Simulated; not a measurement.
# O8B4Ca2, r2SCAN: a self-consistent calculation at fixed positions

Program: an electronic-structure code (development build), plane waves with its own PAW datasets. The cell is a known structure type with other elements put in, at an estimated volume. It was generated, and needn't be a real material.

## Input

Lengths are in Å, energies in eV and positions fractional. Keys for the starting density, mixing and convergence are left out.

```yaml
crystal:
  lattice:
    - [5.250015, 0.0, 0.0]
    - [0.0, 3.555477, 0.0]
    - [-1.313298, 0.0, 6.536789]
  atoms:
    - { symbol: O, position: [0.6377, 0.25, 0.0746] }
    - { symbol: O, position: [0.3623, 0.75, 0.9254] }
    - { symbol: O, position: [0.1361, 0.25, 0.0713] }
    - { symbol: O, position: [0.8639, 0.75, 0.9287] }
    - { symbol: B, position: [0.3434, 0.25, 0.8882] }
    - { symbol: B, position: [0.6566, 0.75, 0.1118] }
    - { symbol: Ca, position: [0.7309, 0.25, 0.4273] }
    - { symbol: Ca, position: [0.2691, 0.75, 0.5727] }
    - { symbol: O, position: [0.5472, 0.25, 0.6968] }
    - { symbol: O, position: [0.4528, 0.75, 0.3032] }
    - { symbol: O, position: [0.0612, 0.25, 0.6934] }
    - { symbol: O, position: [0.9388, 0.75, 0.3066] }
    - { symbol: B, position: [0.8454, 0.25, 0.871] }
    - { symbol: B, position: [0.1546, 0.75, 0.129] }
kpoints:
  mp_grid: { grid: [4, 5, 3], shift: [0.0, 0.0, 0.0] }
magnetization:
  spin_polarized: false
scf:
  occupations: { method: fermi_dirac, width: 0.0149 }
  lower_state_search: "off"
hamiltonian:
  pseudopotentials: { kind: paw }
  xc: r2scan
basis:
  ecutwfc: 500
```

## Result

- Free energy: -8822.3628 eV per cell, -630.1688 eV per atom (its zero depends on the PAW datasets)
- Energy extrapolated to zero smearing: -8822.3628 eV per cell
- Valence electrons: 80
- k-points at the start of the run: 21
- Spin: not polarised

Electrons near each atom are the smooth valence density's integral over a sphere (radii in Å: O 0.95, B 1.15, Ca 1.40). The spheres may overlap, only waves up to 11 Å⁻¹ are summed, and the values aren't ionic charges.

| Atom | Electrons |
|---|---|
| O 1 | 5.80 |
| O 2 | 5.80 |
| O 3 | 5.76 |
| O 4 | 5.76 |
| B 5 | 2.93 |
| B 6 | 2.93 |
| Ca 7 | 8.86 |
| Ca 8 | 8.86 |
| O 9 | 5.77 |
| O 10 | 5.77 |
| O 11 | 5.78 |
| O 12 | 5.78 |
| B 13 | 2.76 |
| B 14 | 2.76 |

Long-wave Fourier components of the smooth valence density, as its integral over the cell times exp(-iG·r), in electrons:

| h k l | d, Å | Re | Im |
|---|---|---|---|
| 0 0 1 | 6.537 | 4.18 | 0.00 |
| 1 0 0 | 5.147 | -2.09 | 0.00 |
| 1 0 -1 | 4.497 | -5.76 | 0.00 |
| 1 0 1 | 3.705 | 7.95 | 0.00 |
| 0 0 2 | 3.268 | 4.30 | 0.00 |
| 0 1 1 | 3.123 | 7.27 | 0.00 |
| 0 1 -1 | 3.123 | -7.27 | 0.00 |
| 1 0 -2 | 3.044 | 9.00 | 0.00 |
| 1 1 0 | 2.925 | 10.4 | 0.00 |
| 1 -1 0 | 2.925 | -10.4 | 0.00 |
| 1 1 -1 | 2.789 | -9.86 | 0.00 |
| 1 -1 -1 | 2.789 | 9.86 | 0.00 |
| 2 0 -1 | 2.574 | 1.66 | 0.00 |
| 2 0 0 | 2.574 | -0.44 | 0.00 |

This state isn't known to be the ground state.
